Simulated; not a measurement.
# Pd2Pb4, PBE: a self-consistent calculation at fixed positions

Program: an electronic-structure code (development build), plane waves with its own PAW datasets. The cell is strained, with displaced atoms. It was generated, and needn't be a real material.

## Input

Lengths are in Å, energies in eV and positions fractional. Keys for the starting density, mixing and convergence are left out.

```yaml
crystal:
  lattice:
    - [-3.35919, 3.35236, 2.828747]
    - [3.436713, -3.404853, 2.981479]
    - [3.348475, 3.394138, -2.890412]
  atoms:
    - { symbol: Pd, position: [0.22404, 0.304767, 0.001524] }
    - { symbol: Pd, position: [0.685899, 0.707991, 0.926444] }
    - { symbol: Pb, position: [0.693027, 0.194238, 0.874917] }
    - { symbol: Pb, position: [0.228741, 0.425008, 0.545531] }
    - { symbol: Pb, position: [0.325237, 0.780103, 0.150147] }
    - { symbol: Pb, position: [0.817816, 0.643482, 0.45237] }
kpoints:
  mp_grid: { grid: [4, 4, 4], shift: [0.5, 0.0, 0.5] }
magnetization:
  spin_polarized: false
scf:
  occupations: { method: fermi_dirac, width: 0.0157 }
hamiltonian:
  pseudopotentials: { kind: paw }
  xc: pbe
basis:
  ecutwfc: 420
```

## Result

- Free energy: -61568.5452 eV per cell, -10261.4242 eV per atom (its zero depends on the PAW datasets)
- Energy extrapolated to zero smearing: -61568.5439 eV per cell
- Valence electrons: 92
- k-points at the start of the run: 32
- Spin: not polarised

Electrons near each atom are the smooth valence density's integral over a sphere (radii in Å: Pd 1.40, Pb 1.40). The spheres may overlap, only waves up to 11 Å⁻¹ are summed, and the values aren't ionic charges.

| Atom | Electrons |
|---|---|
| Pd 1 | 17.66 |
| Pd 2 | 17.69 |
| Pb 3 | 12.17 |
| Pb 4 | 12.38 |
| Pb 5 | 12.29 |
| Pb 6 | 12.09 |

Long-wave Fourier components of the smooth valence density, as the integral over the cell of the density times exp(-iG·r), in electrons:

| h k l | d, Å | Re | Im |
|---|---|---|---|
| 1 -1 0 | 4.790 | 15.6 | 12.9 |
| 0 0 1 | 4.777 | 21.9 | 5.33 |
| 0 1 0 | 4.471 | -18.8 | 4.15 |
| 0 1 -1 | 4.441 | -2.11 | -3.77 |
| 1 0 0 | 4.362 | -5.96 | -1.32 |
| 1 0 -1 | 4.355 | 1.32 | 2.04 |
| 1 -1 -1 | 3.392 | 8.65 | 2.89 |
| 1 -1 1 | 3.373 | 2.24 | 14.4 |
| 1 1 -1 | 2.904 | 4.59 | -3.88 |
| 1 -2 0 | 2.725 | -22.6 | -6.69 |
| 1 -2 1 | 2.713 | 16.7 | -1.87 |
| 0 1 1 | 2.702 | 13.1 | -4.59 |
| 0 1 -2 | 2.682 | -13.4 | -3.90 |
| 1 0 1 | 2.672 | -18.8 | -2.01 |

This state isn't known to be the ground state.
